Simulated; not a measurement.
# K, PBE: a self-consistent calculation at fixed positions

Program: an electronic-structure code (development build), plane waves with its own PAW datasets. The system is an isolated atom, molecule or cluster in a periodic box.

## Input

Lengths are in Å, energies in eV and positions fractional. Keys for the starting density, mixing and convergence are left out.

```yaml
crystal:
  lattice:
    - [9.437749, 0.0, 0.0]
    - [0.0, 5.790929, 0.0]
    - [0.0, 0.0, 9.460833]
  atoms:
    - { symbol: K, position: [0.627567, 0.292246, 0.637126] }
kpoints:
  mp_grid: { grid: [1, 1, 1], shift: [0.0, 0.0, 0.0] }
magnetization:
  spin_polarized: false
scf:
  occupations: { method: fermi_dirac }
  lower_state_search: "off"
hamiltonian:
  pseudopotentials: { kind: paw }
  xc: pbe
basis:
  ecutwfc: 420
```

## Result

- Free energy: -1537.4202 eV per cell, -1537.4202 eV per atom (its zero depends on the PAW datasets)
- Energy extrapolated to zero smearing: -1537.3508 eV per cell
- Valence electrons: 9
- k-points at the start of the run: 1
- Spin: not polarised

Electrons near each atom are the smooth valence density's integral over a sphere (radii in Å: K 1.40). The spheres may overlap, only waves up to 11 Å⁻¹ are summed, and the values aren't ionic charges.

| Atom | Electrons |
|---|---|
| K 1 | 7.78 |

Long-wave Fourier components of the smooth valence density, as its integral over the cell times exp(-iG·r), in electrons:

| h k l | d, Å | Re | Im |
|---|---|---|---|
| 0 0 1 | 9.461 | -5.33 | 6.21 |
| 1 0 0 | 9.438 | -5.69 | 5.87 |
| 1 0 1 | 6.682 | -0.70 | -7.55 |
| 1 0 -1 | 6.682 | 7.57 | 0.46 |
| 0 1 0 | 5.791 | -1.85 | -6.82 |
| 0 1 1 | 4.939 | 6.08 | 2.89 |
| 0 1 -1 | 4.939 | -3.78 | 5.57 |
| 1 1 0 | 4.936 | 5.89 | 3.25 |
| 1 -1 0 | 4.936 | -3.44 | -5.79 |
| 0 0 2 | 4.730 | -1.03 | -6.68 |
| 2 0 0 | 4.719 | -0.22 | -6.74 |
| 1 1 1 | 4.376 | -6.01 | 2.25 |
| 1 1 -1 | 4.376 | -1.31 | -6.28 |
| 1 -1 1 | 4.376 | 6.32 | 1.11 |

This state isn't known to be the ground state.
